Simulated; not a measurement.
# Ti2Te2, PBE +U: a self-consistent calculation at fixed positions

Program: an electronic-structure code (development build), plane waves with its own PAW datasets. The cell is a known structure type with other elements put in, at an estimated volume. It was generated, and needn't be a real material.

## Input

Lengths are in Å, energies in eV and positions fractional. Keys for the starting density, mixing and convergence are left out.

```yaml
crystal:
  lattice:
    - [6.04000639, 3.02000319, 3.02000319]
    - [3.02000319, 6.04000639, 3.02000319]
    - [3.02000319, 3.02000319, 6.04000639]
  atoms:
    - { symbol: Ti, position: [0.0, 0.0, 0.0], spin: 2.0 }
    - { symbol: Ti, position: [0.5, 0.5, 0.5], spin: -2.0 }
    - { symbol: Te, position: [0.25, 0.25, 0.25] }
    - { symbol: Te, position: [0.75, 0.75, 0.75] }
kpoints:
  mp_grid: { grid: [5, 5, 5], shift: [0.5, 0.5, 0.5] }
magnetization:
  spin_polarized: true
scf:
  occupations: { method: fermi_dirac }
hamiltonian:
  pseudopotentials: { kind: paw }
  xc: pbe
  hubbard:
    projectors: all-electron-ortho-atomic
    sites: [{ species: Ti, l: d, u_eff: 5.09 }]
basis:
  ecutwfc: 420
```

## Result

- Free energy: -18956.4771 eV per cell, -4739.1193 eV per atom (its zero depends on the PAW datasets)
- Energy extrapolated to zero smearing: -18956.4771 eV per cell
- Valence electrons: 56
- k-points at the start of the run: 63 (the crystal's symmetry wasn't imposed)
- Spin: collinear
- Total spin moment of the cell: about 0.0 μB

Electrons near each atom are the smooth valence density's integral over a sphere (radii in Å: Ti 1.40, Te 1.40). The spheres may overlap, only waves up to 11 Å⁻¹ are summed, and the values aren't ionic charges. The spin moments are the program's own, from other spheres that don't overlap.

| Atom | Electrons | Spin moment, μB |
|---|---|---|
| Ti 1 | 10.48 | 1.77 |
| Ti 2 | 10.48 | -1.77 |
| Te 3 | 14.29 | 0.00 |
| Te 4 | 14.29 | 0.00 |

Long-wave Fourier components of the smooth valence density, as its integral over the cell times exp(-iG·r), in electrons:

| h k l | d, Å | Re | Im |
|---|---|---|---|
| 1 0 1 | 3.487 | -5.25 | 0.00 |
| 0 1 1 | 3.487 | -5.25 | 0.00 |
| 1 1 0 | 3.487 | -5.15 | 0.00 |
| 2 2 2 | 3.487 | -5.24 | 0.00 |
| 2 1 1 | 3.020 | 33.5 | 0.00 |
| 1 1 2 | 3.020 | 33.5 | 0.00 |
| 1 2 1 | 3.020 | 33.5 | 0.00 |
| 0 1 -1 | 2.135 | 23.8 | 0.00 |
| 1 0 -1 | 2.135 | 23.8 | 0.00 |
| 1 -1 0 | 2.135 | 23.5 | 0.00 |
| 3 2 3 | 2.135 | 23.5 | 0.00 |
| 2 3 3 | 2.135 | 23.5 | 0.00 |
| 3 3 2 | 2.135 | 23.8 | 0.00 |
| 0 0 2 | 1.821 | -1.65 | 0.00 |

This state isn't known to be the ground state.
